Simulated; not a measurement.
# H4Se8, r2SCAN: a self-consistent calculation at fixed positions

Program: an electronic-structure code (development build), plane waves with its own PAW datasets. The cell is a known structure type with other elements put in, at an estimated volume, with no exact symmetry. It was generated, and needn't be a real material.

## Input

Lengths are in Å, energies in eV and positions fractional. Keys for the starting density, mixing and convergence are left out.

```yaml
crystal:
  lattice:
    - [5.71992592, 0.0023172, -0.00064608]
    - [0.0023172, 5.71210952, 0.003182]
    - [-0.00064608, 0.003182, 5.71528547]
  atoms:
    - { symbol: H, position: [0.99425, 0.982323, 0.017269] }
    - { symbol: H, position: [0.504033, 0.988196, 0.519257] }
    - { symbol: H, position: [0.496163, 0.491145, 0.011317] }
    - { symbol: H, position: [0.969717, 0.48529, 0.491114] }
    - { symbol: Se, position: [0.368662, 0.406989, 0.37928] }
    - { symbol: Se, position: [0.114174, 0.593552, 0.862593] }
    - { symbol: Se, position: [0.858621, 0.119928, 0.602112] }
    - { symbol: Se, position: [0.582894, 0.898996, 0.09632] }
    - { symbol: Se, position: [0.624449, 0.627539, 0.624574] }
    - { symbol: Se, position: [0.882019, 0.411051, 0.120153] }
    - { symbol: Se, position: [0.11604, 0.889558, 0.380647] }
    - { symbol: Se, position: [0.414072, 0.147575, 0.881668] }
kpoints:
  mp_grid: { grid: [3, 3, 3], shift: [0.0, 0.5, 0.5] }
magnetization:
  spin_polarized: false
scf:
  occupations: { method: fermi_dirac, width: 0.0367 }
  lower_state_search: "off"
hamiltonian:
  pseudopotentials: { kind: paw }
  xc: r2scan
basis:
  ecutwfc: 500
```

## Result

- Free energy: -43878.9440 eV per cell, -3656.5787 eV per atom (its zero depends on the PAW datasets)
- Energy extrapolated to zero smearing: -43878.9313 eV per cell
- Valence electrons: 132
- k-points at the start of the run: 14
- Spin: not polarised

Electrons near each atom are the smooth valence density's integral over a sphere (radii in Å: H 0.66, Se 1.40). The spheres may overlap, only waves up to 11 Å⁻¹ are summed, and the values aren't ionic charges.

| Atom | Electrons |
|---|---|
| H 1 | 0.45 |
| H 2 | 0.47 |
| H 3 | 0.47 |
| H 4 | 0.46 |
| Se 5 | 14.86 |
| Se 6 | 14.97 |
| Se 7 | 14.88 |
| Se 8 | 15.11 |
| Se 9 | 14.86 |
| Se 10 | 14.96 |
| Se 11 | 14.85 |
| Se 12 | 15.15 |

Long-wave Fourier components of the smooth valence density, as its integral over the cell times exp(-iG·r), in electrons:

| h k l | d, Å | Re | Im |
|---|---|---|---|
| 1 0 0 | 5.720 | -3.44 | 1.34 |
| 0 0 1 | 5.715 | -0.43 | 1.53 |
| 0 1 0 | 5.712 | -4.30 | -0.83 |
| 1 1 0 | 4.043 | -3.89 | 4.38 |
| 1 0 -1 | 4.043 | -0.56 | 2.26 |
| 1 0 1 | 4.043 | -8.78 | -2.67 |
| 0 1 1 | 4.042 | -0.61 | -3.15 |
| 1 -1 0 | 4.040 | -5.48 | 1.63 |
| 0 1 -1 | 4.038 | -1.93 | -0.65 |
| 1 1 1 | 3.302 | -42.4 | -2.85 |
| 1 -1 -1 | 3.301 | -32.7 | -2.93 |
| 1 1 -1 | 3.300 | -32.5 | 4.02 |
| 1 -1 1 | 3.298 | -36.2 | -3.81 |
| 2 0 0 | 2.860 | 13.2 | 0.34 |

This state isn't known to be the ground state.
